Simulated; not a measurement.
# Mn3ZnN, HSE06: a self-consistent calculation at fixed positions

Program: an electronic-structure code (development build), plane waves with its own PAW datasets. The cell matches entry 1009051 of the Crystallography Open Database, at 0.986 times its volume per atom.

## Input

Lengths are in Å, energies in eV and positions fractional. Keys for the starting density, mixing and convergence are left out.

```yaml
crystal:
  lattice:
    - [3.8837451, 0.0, 0.0]
    - [0.0, 3.8837451, 0.0]
    - [0.0, 0.0, 3.8837451]
  atoms:
    - { symbol: Mn, position: [0.0, 0.5, 0.5], spin: 4.5 }
    - { symbol: Mn, position: [0.5, 0.0, 0.5], spin: 4.5 }
    - { symbol: Mn, position: [0.5, 0.5, 0.0], spin: 4.5 }
    - { symbol: Zn, position: [0.0, 0.0, 0.0], spin: 0.0 }
    - { symbol: "N", position: [0.5, 0.5, 0.5], spin: 0.0 }
kpoints:
  mp_grid: { grid: [5, 5, 5], shift: [0, 0, 0] }
magnetization:
  spin_polarized: true
scf:
  occupations: { method: fermi_dirac }
hamiltonian:
  pseudopotentials: { kind: paw }
  xc: hse06
basis:
  ecutwfc: 420
```

## Result

- Free energy: -15397.6501 eV per cell, -3079.5300 eV per atom (its zero depends on the PAW datasets)
- Energy extrapolated to zero smearing: -15397.6371 eV per cell
- Valence electrons: 62
- k-points at the start of the run: 10
- Spin: collinear
- Total spin moment of the cell: about 10.6 μB

Electrons near each atom are the smooth valence density's integral over a sphere (radii in Å: Mn 1.40, Zn 1.40, N 1.02). The spheres may overlap, only waves up to 11 Å⁻¹ are summed, and the values aren't ionic charges. The spin moments are the program's own, from other spheres that don't overlap.

| Atom | Electrons | Spin moment, μB |
|---|---|---|
| Mn 1 | 14.92 | 3.22 |
| Mn 2 | 14.92 | 3.22 |
| Mn 3 | 14.92 | 3.22 |
| Zn 4 | 11.56 | -0.23 |
| N 5 | 5.29 | -0.07 |

Long-wave Fourier components of the smooth valence density, as its integral over the cell times exp(-iG·r), in electrons:

| h k l | d, Å | Re | Im |
|---|---|---|---|
| 0 0 1 | 3.884 | -6.19 | 0.00 |
| 0 1 0 | 3.884 | -6.19 | 0.00 |
| 1 0 0 | 3.884 | -6.19 | 0.00 |
| 0 1 1 | 2.746 | 1.37 | 0.00 |
| 0 1 -1 | 2.746 | 1.37 | 0.00 |
| 1 0 1 | 2.746 | 1.37 | 0.00 |
| 1 0 -1 | 2.746 | 1.37 | 0.00 |
| 1 1 0 | 2.746 | 1.37 | 0.00 |
| 1 -1 0 | 2.746 | 1.37 | 0.00 |
| 1 1 1 | 2.242 | 29.5 | 0.00 |
| 1 1 -1 | 2.242 | 29.5 | 0.00 |
| 1 -1 1 | 2.242 | 29.5 | 0.00 |
| 1 -1 -1 | 2.242 | 29.5 | 0.00 |
| 0 0 2 | 1.942 | 30.1 | 0.00 |

This state isn't known to be the ground state.
